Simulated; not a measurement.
# Be4S4Ta, PBE: a self-consistent calculation at fixed positions

Program: an electronic-structure code (development build), plane waves with its own PAW datasets. The cell is a crystal's, with a point defect. It was generated, and needn't be a real material.

## Input

Lengths are in Å, energies in eV and positions fractional. Keys for the starting density, mixing and convergence are left out.

```yaml
crystal:
  lattice:
    - [-2.5892, 5.21146, 2.49547]
    - [2.634012, -2.693984, 5.212261]
    - [2.64456, 2.647635, -0.028449]
  atoms:
    - { symbol: Be, position: [0.978877, 0.035307, 0.016829] }
    - { symbol: Be, position: [0.005946, 0.510765, 0.473711] }
    - { symbol: Be, position: [0.527234, 0.756664, 0.781998] }
    - { symbol: Be, position: [0.500299, 0.221347, 0.233045] }
    - { symbol: S, position: [0.089445, 0.185813, 0.397698] }
    - { symbol: S, position: [0.106761, 0.684622, 0.976431] }
    - { symbol: S, position: [0.615574, 0.924872, 0.18049] }
    - { symbol: S, position: [0.639812, 0.471252, 0.761258] }
    - { symbol: Ta, position: [0.322275, 0.066743, 0.88005] }
kpoints:
  mp_grid: { grid: [3, 3, 5], shift: [0.5, 0.0, 0.5] }
magnetization:
  spin_polarized: false
scf:
  occupations: { method: fermi_dirac }
  lower_state_search: "off"
hamiltonian:
  pseudopotentials: { kind: paw }
  xc: pbe
basis:
  ecutwfc: 420
```

## Result

- Free energy: -13911.9395 eV per cell, -1545.7711 eV per atom (its zero depends on the PAW datasets)
- Energy extrapolated to zero smearing: -13911.8997 eV per cell
- Valence electrons: 45
- k-points at the start of the run: 23
- Spin: not polarised

Electrons near each atom are the smooth valence density's integral over a sphere (radii in Å: Be 1.31, S 1.32, Ta 1.40). The spheres may overlap, only waves up to 11 Å⁻¹ are summed, and the values aren't ionic charges.

| Atom | Electrons |
|---|---|
| Be 1 | 2.69 |
| Be 2 | 1.97 |
| Be 3 | 2.21 |
| Be 4 | 2.42 |
| S 5 | 5.67 |
| S 6 | 5.43 |
| S 7 | 5.53 |
| S 8 | 5.38 |
| Ta 9 | 11.79 |

Long-wave Fourier components of the smooth valence density, as its integral over the cell times exp(-iG·r), in electrons:

| h k l | d, Å | Re | Im |
|---|---|---|---|
| 0 1 0 | 6.304 | 9.79 | -3.35 |
| 1 0 0 | 5.939 | -3.53 | -7.97 |
| 1 -1 0 | 4.825 | -0.10 | -8.92 |
| 1 1 0 | 3.951 | -7.28 | -7.05 |
| 0 0 1 | 3.577 | 8.55 | 3.94 |
| 1 0 1 | 3.561 | -0.23 | -8.36 |
| 1 -1 1 | 3.202 | 6.11 | -6.12 |
| 0 1 1 | 3.174 | 5.31 | 1.45 |
| 0 2 0 | 3.152 | 5.22 | -6.82 |
| 0 1 -1 | 3.052 | 4.11 | 4.27 |
| 1 -2 0 | 3.044 | 3.36 | 4.28 |
| 1 1 1 | 3.008 | 1.55 | 2.72 |
| 2 0 0 | 2.970 | -0.45 | -4.94 |
| 2 -1 0 | 2.918 | -5.66 | 3.84 |

This state isn't known to be the ground state.
